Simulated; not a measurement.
# Hg2, r2SCAN: a self-consistent calculation at fixed positions

Program: an electronic-structure code (development build), plane waves with its own PAW datasets. The cell is strained, with displaced atoms. It was generated, and needn't be a real material.

## Input

Lengths are in Å, energies in eV and positions fractional. Keys for the starting density, mixing and convergence are left out.

```yaml
crystal:
  lattice:
    - [1.756977, 2.940586, -0.03898]
    - [-1.81385, 0.98403, 2.281044]
    - [3.497119, -1.979672, 2.184911]
  atoms:
    - { symbol: Hg, position: [0.922739, 0.122278, 0.979457] }
    - { symbol: Hg, position: [0.512548, 0.620048, 0.55678] }
kpoints:
  mp_grid: { grid: [5, 6, 4], shift: [0.5, 0.5, 0.5] }
magnetization:
  spin_polarized: false
scf:
  occupations: { method: fermi_dirac, width: 0.0161 }
  lower_state_search: "off"
hamiltonian:
  pseudopotentials: { kind: paw }
  xc: r2scan
basis:
  ecutwfc: 500
```

## Result

- Free energy: -27655.1890 eV per cell, -13827.5945 eV per atom (its zero depends on the PAW datasets)
- Energy extrapolated to zero smearing: -27655.1887 eV per cell
- Valence electrons: 40
- k-points at the start of the run: 60
- Spin: not polarised

Electrons near each atom are the smooth valence density's integral over a sphere (radii in Å: Hg 1.40). The spheres may overlap, only waves up to 11 Å⁻¹ are summed, and the values aren't ionic charges.

| Atom | Electrons |
|---|---|
| Hg 1 | 18.66 |
| Hg 2 | 18.66 |

Long-wave Fourier components of the smooth valence density, as its integral over the cell times exp(-iG·r), in electrons:

| h k l | d, Å | Re | Im |
|---|---|---|---|
| 0 0 1 | 4.446 | 0.87 | 7.58 |
| 1 0 0 | 3.423 | -1.55 | 7.53 |
| 0 1 0 | 2.988 | -0.11 | -0.11 |
| 0 1 -1 | 2.803 | 18.2 | -13.8 |
| 1 0 1 | 2.721 | 19.8 | 1.77 |
| 1 0 -1 | 2.704 | 21.6 | 7.10 |
| 1 -1 0 | 2.290 | 10.3 | 14.9 |
| 0 1 1 | 2.248 | 11.5 | -13.7 |
| 0 0 2 | 2.223 | 15.6 | -3.62 |
| 1 1 0 | 2.215 | 14.7 | -9.20 |
| 1 -1 1 | 2.208 | -6.88 | 6.03 |
| 1 1 -1 | 2.132 | 0.24 | 0.51 |
| 0 1 -2 | 2.026 | -3.84 | -6.49 |
| 1 -1 -1 | 1.898 | -0.56 | 0.30 |

This state isn't known to be the ground state.
